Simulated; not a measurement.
# Pb2Ni3S2, r2SCAN: a self-consistent calculation at fixed positions

Program: an electronic-structure code (development build), plane waves with its own PAW datasets. The cell is strained, with displaced atoms. It was generated, and needn't be a real material.

## Input

Lengths are in Å, energies in eV and positions fractional. Keys for the starting density, mixing and convergence are left out.

```yaml
crystal:
  lattice:
    - [2.744594, -1.5348, -4.346345]
    - [-0.025818, 3.154509, -4.392172]
    - [2.762487, 1.515319, 4.36419]
  atoms:
    - { symbol: Pb, position: [0.992341, 0.00376, 0.99109] }
    - { symbol: Pb, position: [0.499174, 0.509534, 0.495444] }
    - { symbol: Ni, position: [0.494467, 0.99795, 0.495889] }
    - { symbol: Ni, position: [0.008621, 0.490857, 0.487278] }
    - { symbol: Ni, position: [0.994212, 0.001198, 0.498682] }
    - { symbol: S, position: [0.286751, 0.289026, 0.857277] }
    - { symbol: S, position: [0.720235, 0.704408, 0.1447] }
kpoints:
  mp_grid: { grid: [4, 4, 4], shift: [0.5, 0.5, 0.0] }
magnetization:
  spin_polarized: false
scf:
  occupations: { method: fermi_dirac }
  lower_state_search: "off"
hamiltonian:
  pseudopotentials: { kind: paw }
  xc: r2scan
basis:
  ecutwfc: 500
```

## Result

- Free energy: -43191.3928 eV per cell, -6170.1990 eV per atom (its zero depends on the PAW datasets)
- Energy extrapolated to zero smearing: -43191.3363 eV per cell
- Valence electrons: 94
- k-points at the start of the run: 32
- Spin: not polarised

Electrons near each atom are the smooth valence density's integral over a sphere (radii in Å: Pb 1.40, Ni 1.38, S 1.32). The spheres may overlap, only waves up to 11 Å⁻¹ are summed, and the values aren't ionic charges.

| Atom | Electrons |
|---|---|
| Pb 1 | 12.12 |
| Pb 2 | 12.16 |
| Ni 3 | 18.08 |
| Ni 4 | 18.05 |
| Ni 5 | 18.01 |
| S 6 | 5.52 |
| S 7 | 5.56 |

Long-wave Fourier components of the smooth valence density, as its integral over the cell times exp(-iG·r), in electrons:

| h k l | d, Å | Re | Im |
|---|---|---|---|
| 1 0 0 | 4.455 | 14.0 | -0.35 |
| 0 0 1 | 4.447 | -42.0 | -1.55 |
| 0 1 0 | 4.429 | 13.6 | -0.49 |
| 1 1 -1 | 4.367 | 14.1 | -0.67 |
| 0 1 -1 | 3.876 | -3.26 | -1.65 |
| 1 1 0 | 3.840 | -2.99 | -0.60 |
| 1 0 -1 | 3.779 | -2.91 | 1.53 |
| 1 0 1 | 2.753 | 3.30 | 0.71 |
| 1 -1 0 | 2.722 | 4.75 | 2.47 |
| 0 1 1 | 2.706 | 2.79 | 1.30 |
| 1 2 -1 | 2.703 | 4.50 | -0.66 |
| 1 1 -2 | 2.690 | 3.15 | 0.95 |
| 2 1 -1 | 2.681 | 4.37 | -3.63 |
| 1 -1 1 | 2.348 | 13.6 | -0.32 |

This state isn't known to be the ground state.
